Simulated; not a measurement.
# NiTiSn, PBE: a self-consistent calculation at fixed positions

Program: an electronic-structure code (development build), plane waves with its own PAW datasets. The cell is a known structure type with other elements put in, at an estimated volume. It was generated, and needn't be a real material.

## Input

Lengths are in Å, energies in eV and positions fractional. Keys for the starting density, mixing and convergence are left out.

```yaml
crystal:
  lattice:
    - [0.0, 2.924909, 2.924909]
    - [2.924909, 0.0, 2.924909]
    - [2.924909, 2.924909, 0.0]
  atoms:
    - { symbol: Ni, position: [0.0, 0.0, 0.0] }
    - { symbol: Ti, position: [0.25, 0.25, 0.25] }
    - { symbol: Sn, position: [0.75, 0.75, 0.75] }
kpoints:
  mp_grid: { grid: [5, 5, 5], shift: [0.0, 0.0, 0.0] }
magnetization:
  spin_polarized: false
scf:
  occupations: { method: fermi_dirac }
  lower_state_search: "off"
hamiltonian:
  pseudopotentials: { kind: paw }
  xc: pbe
basis:
  ecutwfc: 420
```

## Result

- Free energy: -14365.1471 eV per cell, -4788.3824 eV per atom (its zero depends on the PAW datasets)
- Energy extrapolated to zero smearing: -14365.1436 eV per cell
- Valence electrons: 44
- k-points at the start of the run: 10
- Spin: not polarised

Electrons near each atom are the smooth valence density's integral over a sphere (radii in Å: Ni 1.38, Ti 1.40, Sn 1.40). The spheres may overlap, only waves up to 11 Å⁻¹ are summed, and the values aren't ionic charges.

| Atom | Electrons |
|---|---|
| Ni 1 | 18.17 |
| Ti 2 | 11.03 |
| Sn 3 | 12.68 |

Long-wave Fourier components of the smooth valence density, as its integral over the cell times exp(-iG·r), in electrons:

| h k l | d, Å | Re | Im |
|---|---|---|---|
| 0 0 1 | 3.377 | 14.4 | 1.06 |
| 0 1 0 | 3.377 | 14.4 | 1.06 |
| 1 0 0 | 3.377 | 14.4 | 1.06 |
| 1 1 1 | 3.377 | 14.4 | -1.06 |
| 0 1 1 | 2.925 | -1.63 | 0.00 |
| 1 0 1 | 2.925 | -1.63 | 0.00 |
| 1 1 0 | 2.925 | -1.63 | 0.00 |
| 0 1 -1 | 2.068 | 21.1 | 0.00 |
| 1 0 -1 | 2.068 | 21.1 | 0.00 |
| 1 1 2 | 2.068 | 21.1 | 0.00 |
| 1 2 1 | 2.068 | 21.1 | 0.00 |
| 1 -1 0 | 2.068 | 21.1 | 0.00 |
| 2 1 1 | 2.068 | 21.1 | 0.00 |
| 0 1 2 | 1.764 | 9.21 | -0.28 |

This state isn't known to be the ground state.
